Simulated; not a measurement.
# Cd2Sr2NiF6Pt, PBE: a self-consistent calculation at fixed positions

Program: an electronic-structure code (development build), plane waves with its own PAW datasets. The cell is a stack of two films. It was generated, and needn't be a real material.

## Input

Lengths are in Å, energies in eV and positions fractional. Keys for the starting density, mixing and convergence are left out.

```yaml
crystal:
  lattice:
    - [4.757168, -0.03389, 0.032378]
    - [-0.032299, 4.469201, 0.033259]
    - [0.07971, 0.085908, 11.945099]
  atoms:
    - { symbol: Cd, position: [0.741767, 0.83614, 0.208447] }
    - { symbol: Cd, position: [0.744765, 0.830206, 0.485066] }
    - { symbol: Sr, position: [0.246552, 0.328113, 0.07065] }
    - { symbol: Sr, position: [0.223159, 0.328362, 0.341029] }
    - { symbol: Ni, position: [0.167534, 0.769045, 0.718312] }
    - { symbol: F, position: [0.367991, 0.431581, 0.667592] }
    - { symbol: F, position: [0.621881, 0.391195, 0.896835] }
    - { symbol: F, position: [0.487265, 0.94195, 0.762862] }
    - { symbol: F, position: [0.971749, 0.062104, 0.762524] }
    - { symbol: F, position: [0.146109, 0.626688, 0.913001] }
    - { symbol: F, position: [0.87723, 0.559456, 0.66831] }
    - { symbol: Pt, position: [0.676596, 0.251346, 0.714198] }
kpoints:
  mp_grid: { grid: [4, 4, 2], shift: [0.0, 0.5, 0.5] }
magnetization:
  spin_polarized: false
scf:
  occupations: { method: fermi_dirac }
  lower_state_search: "off"
hamiltonian:
  pseudopotentials: { kind: paw }
  xc: pbe
basis:
  ecutwfc: 420
```

## Result

- Free energy: -46803.0406 eV per cell, -3900.2534 eV per atom (its zero depends on the PAW datasets)
- Energy extrapolated to zero smearing: -46802.9780 eV per cell
- Valence electrons: 138
- k-points at the start of the run: 16
- Spin: not polarised

Electrons near each atom are the smooth valence density's integral over a sphere (radii in Å: Cd 1.40, Sr 1.40, Ni 1.38, F 0.96, Pt 1.40). The spheres may overlap, only waves up to 11 Å⁻¹ are summed, and the values aren't ionic charges.

| Atom | Electrons |
|---|---|
| Cd 1 | 18.68 |
| Cd 2 | 18.60 |
| Sr 3 | 7.99 |
| Sr 4 | 7.97 |
| Ni 5 | 18.98 |
| F 6 | 6.88 |
| F 7 | 6.63 |
| F 8 | 6.95 |
| F 9 | 6.98 |
| F 10 | 6.64 |
| F 11 | 6.97 |
| Pt 12 | 19.04 |

Long-wave Fourier components of the smooth valence density, as its integral over the cell times exp(-iG·r), in electrons:

| h k l | d, Å | Re | Im |
|---|---|---|---|
| 0 0 1 | 11.943 | -12.4 | 35.3 |
| 0 0 2 | 5.972 | -40.3 | -14.2 |
| 1 0 0 | 4.756 | 0.74 | 18.9 |
| 0 1 0 | 4.468 | 2.63 | 18.5 |
| 1 0 1 | 4.440 | 9.08 | -14.5 |
| 1 0 -1 | 4.398 | -10.6 | -16.0 |
| 0 1 1 | 4.206 | -1.92 | -18.5 |
| 0 1 -1 | 4.165 | -14.7 | -4.53 |
| 0 0 3 | 3.981 | 4.43 | -22.0 |
| 1 0 2 | 3.745 | 3.87 | 0.13 |
| 1 0 -2 | 3.696 | -6.53 | 1.12 |
| 0 1 2 | 3.603 | -5.97 | -1.12 |
| 0 1 -2 | 3.553 | -14.2 | 0.53 |
| 1 -1 0 | 3.281 | 7.88 | 3.84 |

This state isn't known to be the ground state.
